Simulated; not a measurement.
# Lu2Zn2, a composed functional: a self-consistent calculation at fixed positions

Program: an electronic-structure code (development build), plane waves with its own PAW datasets. The cell is disordered. It was generated, and needn't be a real material.

## Input

Lengths are in Å, energies in eV and positions fractional. Keys for the starting density, mixing and convergence are left out.

```yaml
crystal:
  lattice:
    - [4.556005, 0.002789, 0.047831]
    - [1.257028, 4.517558, 0.055069]
    - [-0.767163, -0.702031, 4.388589]
  atoms:
    - { symbol: Lu, position: [0.394291, 0.164544, 0.879311] }
    - { symbol: Lu, position: [0.924455, 0.20068, 0.339458] }
    - { symbol: Zn, position: [0.221775, 0.65734, 0.558512] }
    - { symbol: Zn, position: [0.756342, 0.572857, 0.882918] }
kpoints:
  mp_grid: { grid: [4, 4, 4], shift: [0.5, 0.5, 0.5] }
magnetization:
  spin_polarized: false
scf:
  occupations: { method: fermi_dirac }
  lower_state_search: "off"
hamiltonian:
  pseudopotentials: { kind: paw }
  xc: { exchange: r2scan, correlation: pbe }
basis:
  ecutwfc: 500
```

## Result

- Free energy: -36131.8033 eV per cell, -9032.9508 eV per atom (its zero depends on the PAW datasets)
- Energy extrapolated to zero smearing: -36131.7576 eV per cell
- Valence electrons: 74
- k-points at the start of the run: 32
- Spin: not polarised

Electrons near each atom are the smooth valence density's integral over a sphere (radii in Å: Lu 1.40, Zn 1.40). The spheres may overlap, only waves up to 11 Å⁻¹ are summed, and the values aren't ionic charges.

| Atom | Electrons |
|---|---|
| Lu 1 | 22.97 |
| Lu 2 | 22.95 |
| Zn 3 | 11.36 |
| Zn 4 | 11.38 |

Long-wave Fourier components of the smooth valence density, as its integral over the cell times exp(-iG·r), in electrons:

| h k l | d, Å | Re | Im |
|---|---|---|---|
| 0 1 0 | 4.467 | 2.18 | -24.4 |
| 0 0 1 | 4.403 | 1.98 | 7.15 |
| 1 0 0 | 4.359 | 4.25 | -3.15 |
| 1 1 0 | 3.594 | -1.98 | -8.34 |
| 0 1 -1 | 3.398 | 11.6 | -0.74 |
| 1 0 -1 | 3.296 | -31.9 | 24.9 |
| 1 1 -1 | 3.135 | -15.5 | 22.3 |
| 1 0 1 | 2.931 | -7.71 | -18.7 |
| 0 1 1 | 2.926 | -6.31 | -10.8 |
| 1 -1 0 | 2.794 | -4.80 | -4.19 |
| 1 1 1 | 2.530 | -34.2 | -19.3 |
| 1 -1 1 | 2.379 | 36.6 | -22.9 |
| 1 -1 -1 | 2.340 | -14.6 | -28.3 |
| 0 2 0 | 2.233 | -16.7 | -32.0 |

This state isn't known to be the ground state.
